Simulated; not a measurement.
# I2Li4Sb6, PBE: a self-consistent calculation at fixed positions

Program: an electronic-structure code (development build), plane waves with its own PAW datasets. The cell is a known structure type with other elements put in, at an estimated volume. It was generated, and needn't be a real material.

## Input

Lengths are in Å, energies in eV and positions fractional. Keys for the starting density, mixing and convergence are left out.

```yaml
crystal:
  lattice:
    - [4.152077, 4.722028, 0.0]
    - [4.152077, -4.722028, 0.0]
    - [1.446632, 0.0, -7.69288]
  atoms:
    - { symbol: I, position: [0.61712, 0.87028, 0.9659] }
    - { symbol: I, position: [0.87028, 0.61712, 0.4659] }
    - { symbol: Li, position: [0.1451, 0.8549, 0.0] }
    - { symbol: Li, position: [0.8549, 0.1451, 0.5] }
    - { symbol: Li, position: [0.6339, 0.3475, 0.9193] }
    - { symbol: Li, position: [0.3475, 0.6339, 0.4193] }
    - { symbol: Sb, position: [0.1682, 0.0724, 0.6824] }
    - { symbol: Sb, position: [0.0724, 0.1682, 0.1824] }
    - { symbol: Sb, position: [0.0323, 0.4513, 0.961] }
    - { symbol: Sb, position: [0.4513, 0.0323, 0.461] }
    - { symbol: Sb, position: [0.4162, 0.3224, 0.2427] }
    - { symbol: Sb, position: [0.3224, 0.4162, 0.7427] }
kpoints:
  mp_grid: { grid: [3, 3, 3], shift: [0.5, 0.5, 0.0] }
magnetization:
  spin_polarized: false
scf:
  occupations: { method: fermi_dirac, width: 0.0128 }
  lower_state_search: "off"
hamiltonian:
  pseudopotentials: { kind: paw }
  xc: pbe
basis:
  ecutwfc: 420
```

## Result

- Free energy: -54746.7510 eV per cell, -4562.2293 eV per atom (its zero depends on the PAW datasets)
- Energy extrapolated to zero smearing: -54746.7491 eV per cell
- Valence electrons: 136
- k-points at the start of the run: 10
- Spin: not polarised

Electrons near each atom are the smooth valence density's integral over a sphere (radii in Å: I 1.40, Li 1.40, Sb 1.40). The spheres may overlap, only waves up to 11 Å⁻¹ are summed, and the values aren't ionic charges.

| Atom | Electrons |
|---|---|
| I 1 | 15.08 |
| I 2 | 15.08 |
| Li 3 | 2.78 |
| Li 4 | 2.78 |
| Li 5 | 2.80 |
| Li 6 | 2.80 |
| Sb 7 | 13.58 |
| Sb 8 | 13.58 |
| Sb 9 | 13.61 |
| Sb 10 | 13.61 |
| Sb 11 | 13.58 |
| Sb 12 | 13.58 |

Long-wave Fourier components of the smooth valence density, as its integral over the cell times exp(-iG·r), in electrons:

| h k l | d, Å | Re | Im |
|---|---|---|---|
| 0 1 0 | 6.175 | 0.58 | -20.9 |
| 1 0 0 | 6.175 | 0.58 | -20.9 |
| 0 1 1 | 5.182 | -12.8 | -4.36 |
| 1 0 1 | 5.182 | 12.8 | 4.36 |
| 1 -1 0 | 4.722 | 15.7 | 0.00 |
| 0 1 -1 | 4.517 | 2.61 | -0.26 |
| 1 0 -1 | 4.517 | -2.61 | 0.26 |
| 1 1 0 | 4.081 | -38.8 | -3.78 |
| 1 -1 1 | 4.024 | -6.69 | 31.4 |
| 1 -1 -1 | 4.024 | 6.69 | 31.4 |
| 0 0 2 | 3.846 | 12.2 | 5.87 |
| 0 1 2 | 3.491 | -10.7 | 21.1 |
| 1 0 2 | 3.491 | -10.7 | 21.1 |
| 1 1 2 | 3.099 | -39.4 | -23.7 |

This state isn't known to be the ground state.
